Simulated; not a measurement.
# NaCd4As3, r2SCAN: a self-consistent calculation at fixed positions

Program: an electronic-structure code (development build), plane waves with its own PAW datasets. The cell matches entry 4326071 of the Crystallography Open Database, at 1.036 times its volume per atom.

## Input

Lengths are in Å, energies in eV and positions fractional. Keys for the starting density, mixing and convergence are left out.

```yaml
crystal:
  lattice:
    - [2.254087, 3.904186, 0.0]
    - [-2.254087, 3.904186, 0.0]
    - [0.0, -2.602791, 11.362022]
  atoms:
    - { symbol: Na, position: [0.5, 0.5, 0.5] }
    - { symbol: Cd, position: [0.09568, 0.09568, 0.28704] }
    - { symbol: Cd, position: [0.90432, 0.90432, 0.71296] }
    - { symbol: Cd, position: [0.29908, 0.29908, 0.89724] }
    - { symbol: Cd, position: [0.70092, 0.70092, 0.10276] }
    - { symbol: As, position: [0.22053, 0.22053, 0.66159] }
    - { symbol: As, position: [0.77947, 0.77947, 0.33841] }
    - { symbol: As, position: [0.0, 0.0, 0.0] }
kpoints:
  mp_grid: { grid: [5, 5, 2], shift: [0.0, 0.0, 0.5] }
magnetization:
  spin_polarized: false
scf:
  occupations: { method: gaussian, width: 0.1922 }
  lower_state_search: "off"
hamiltonian:
  pseudopotentials: { kind: paw }
  xc: r2scan
basis:
  ecutwfc: 500
```

## Result

- Free energy: -49157.4950 eV per cell, -6144.6869 eV per atom (its zero depends on the PAW datasets)
- Energy extrapolated to zero smearing: -49157.4905 eV per cell
- Valence electrons: 134
- k-points at the start of the run: 15
- Spin: not polarised

Electrons near each atom are the smooth valence density's integral over a sphere (radii in Å: Na 1.40, Cd 1.40, As 1.40). The spheres may overlap, only waves up to 11 Å⁻¹ are summed, and the values aren't ionic charges.

| Atom | Electrons |
|---|---|
| Na 1 | 8.21 |
| Cd 2 | 18.73 |
| Cd 3 | 18.73 |
| Cd 4 | 18.66 |
| Cd 5 | 18.66 |
| As 6 | 14.12 |
| As 7 | 14.12 |
| As 8 | 14.05 |

Long-wave Fourier components of the smooth valence density, as its integral over the cell times exp(-iG·r), in electrons:

| h k l | d, Å | Re | Im |
|---|---|---|---|
| 0 0 1 | 11.362 | 12.4 | 0.00 |
| 0 0 2 | 5.681 | -12.3 | 0.00 |
| 0 1 0 | 3.879 | 24.9 | 0.00 |
| 1 0 0 | 3.879 | 24.9 | 0.00 |
| 1 1 -1 | 3.879 | 24.9 | 0.00 |
| 0 1 -1 | 3.806 | -16.8 | 0.00 |
| 1 0 -1 | 3.806 | -16.8 | 0.00 |
| 1 1 0 | 3.806 | -16.8 | 0.00 |
| 0 0 3 | 3.787 | 36.1 | 0.00 |
| 0 1 1 | 3.549 | 22.6 | 0.00 |
| 1 0 1 | 3.549 | 22.6 | 0.00 |
| 1 1 -2 | 3.549 | 22.6 | 0.00 |
| 0 1 -2 | 3.388 | -36.2 | 0.00 |
| 1 0 -2 | 3.388 | -36.2 | 0.00 |

This state isn't known to be the ground state.
